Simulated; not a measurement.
# K4As4Sn4, r2SCAN: a self-consistent calculation at fixed positions

Program: an electronic-structure code (development build), plane waves with its own PAW datasets. The cell is strained, with displaced atoms. It was generated, and needn't be a real material.

## Input

Lengths are in Å, energies in eV and positions fractional. Keys for the starting density, mixing and convergence are left out.

```yaml
crystal:
  lattice:
    - [6.055231, 3.490156, 0.077994]
    - [-2.056713, 3.556497, 0.006553]
    - [0.111824, 0.088247, 12.594306]
  atoms:
    - { symbol: K, position: [0.193868, 0.525934, 0.985853] }
    - { symbol: K, position: [0.668409, 0.936682, 0.989609] }
    - { symbol: K, position: [0.346019, 0.049969, 0.486657] }
    - { symbol: K, position: [0.862385, 0.536047, 0.501649] }
    - { symbol: As, position: [0.152566, 0.491944, 0.66662] }
    - { symbol: As, position: [0.637546, 0.993097, 0.662692] }
    - { symbol: As, position: [0.314448, 0.943415, 0.16696] }
    - { symbol: As, position: [0.818815, 0.507174, 0.17919] }
    - { symbol: Sn, position: [0.983707, 0.00584, 0.272918] }
    - { symbol: Sn, position: [0.460186, 0.478765, 0.286795] }
    - { symbol: Sn, position: [0.983046, 0.965899, 0.776162] }
    - { symbol: Sn, position: [0.501394, 0.476625, 0.777262] }
kpoints:
  mp_grid: { grid: [3, 5, 2], shift: [0.5, 0.0, 0.0] }
magnetization:
  spin_polarized: false
scf:
  occupations: { method: fermi_dirac }
  lower_state_search: "off"
hamiltonian:
  pseudopotentials: { kind: paw }
  xc: r2scan
basis:
  ecutwfc: 500
```

## Result

- Free energy: -49787.7857 eV per cell, -4148.9821 eV per atom (its zero depends on the PAW datasets)
- Energy extrapolated to zero smearing: -49787.7846 eV per cell
- Valence electrons: 152
- k-points at the start of the run: 16
- Spin: not polarised

Electrons near each atom are the smooth valence density's integral over a sphere (radii in Å: K 1.40, As 1.40, Sn 1.40). The spheres may overlap, only waves up to 11 Å⁻¹ are summed, and the values aren't ionic charges.

| Atom | Electrons |
|---|---|
| K 1 | 7.87 |
| K 2 | 7.86 |
| K 3 | 7.89 |
| K 4 | 7.88 |
| As 5 | 14.08 |
| As 6 | 14.11 |
| As 7 | 14.12 |
| As 8 | 14.10 |
| Sn 9 | 12.29 |
| Sn 10 | 12.20 |
| Sn 11 | 12.20 |
| Sn 12 | 12.23 |

Long-wave Fourier components of the smooth valence density, as the integral over the cell of the density times exp(-iG·r), in electrons:

| h k l | d, Å | Re | Im |
|---|---|---|---|
| 0 0 1 | 12.592 | -1.92 | 0.05 |
| 1 0 0 | 6.988 | -0.89 | -2.33 |
| 0 0 2 | 6.296 | -43.6 | -25.9 |
| 1 0 1 | 6.169 | -2.72 | -1.43 |
| 1 0 -1 | 6.053 | 1.86 | 1.42 |
| 1 0 2 | 4.730 | -1.69 | -2.47 |
| 1 0 -2 | 4.626 | -2.38 | 0.11 |
| 0 0 3 | 4.197 | 1.10 | 4.51 |
| 0 1 0 | 4.108 | -1.32 | 6.50 |
| 0 1 1 | 3.909 | 2.06 | 6.45 |
| 0 1 -1 | 3.902 | -0.71 | 6.82 |
| 1 0 3 | 3.634 | -6.09 | 0.93 |
| 1 0 -3 | 3.563 | -1.98 | -4.78 |
| 1 -1 0 | 3.544 | 4.41 | -0.12 |

This state isn't known to be the ground state.
